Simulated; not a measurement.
# CdY, a composed functional: a self-consistent calculation at fixed positions

Program: an electronic-structure code (development build), plane waves with its own PAW datasets. The cell is a crystal's, with a point defect. It was generated, and needn't be a real material.

## Input

Lengths are in Å, energies in eV and positions fractional. Keys for the starting density, mixing and convergence are left out.

```yaml
crystal:
  lattice:
    - [3.632649, -0.056015, 0.055689]
    - [-0.056015, 3.873737, 0.007634]
    - [0.055689, 0.007634, 3.610067]
  atoms:
    - { symbol: Cd, position: [0.956953, 0.050885, 0.979071] }
    - { symbol: "Y", position: [0.524984, 0.465582, 0.531592] }
kpoints:
  mp_grid: { grid: [3, 3, 3], shift: [0, 0, 0] }
magnetization:
  spin_polarized: false
scf:
  occupations: { method: cold, width: 0.0126 }
hamiltonian:
  pseudopotentials: { kind: paw }
  xc:
    exchange: pbe
    correlation: pbe
    exx: { coeff: 0.207, omega: 0.234 }
basis:
  ecutwfc: 420
```

## Result

The hybrid ran on the mesh above. Its free energy and density were then corrected to a 5×5×5 mesh, by adding the change that a PBE run showed between the two meshes.

- Free energy: -12108.5065 eV per cell, -6054.2533 eV per atom (its zero depends on the PAW datasets)
- Valence electrons: 31
- k-points at the start of the run: 14
- Spin: not polarised

Electrons near each atom are the smooth valence density's integral over a sphere (radii in Å: Cd 1.40, Y 1.40). The spheres may overlap, only waves up to 11 Å⁻¹ are summed, and the values aren't ionic charges.

| Atom | Electrons |
|---|---|
| Cd 1 | 18.91 |
| Y 2 | 8.85 |

Long-wave Fourier components of the smooth valence density, as the integral over the cell of the density times exp(-iG·r), in electrons:

| h k l | d, Å | Re | Im |
|---|---|---|---|
| 0 1 0 | 3.872 | 8.27 | -6.37 |
| 1 0 0 | 3.630 | 8.31 | 5.05 |
| 0 0 1 | 3.609 | 8.78 | 3.23 |
| 1 -1 0 | 2.689 | 14.5 | 5.27 |
| 0 1 1 | 2.646 | 16.4 | -2.22 |
| 0 1 -1 | 2.634 | 14.9 | -3.57 |
| 1 1 0 | 2.610 | 16.4 | -0.35 |
| 1 0 1 | 2.600 | 15.2 | 3.22 |
| 1 0 -1 | 2.521 | 15.8 | 1.80 |
| 1 -1 1 | 2.177 | 4.67 | 8.52 |
| 1 1 1 | 2.141 | 6.61 | 1.28 |
| 1 -1 -1 | 2.136 | 5.62 | 4.95 |
| 1 1 -1 | 2.090 | 6.42 | -2.54 |
| 0 2 0 | 1.936 | 9.51 | -4.15 |

This state isn't known to be the ground state.
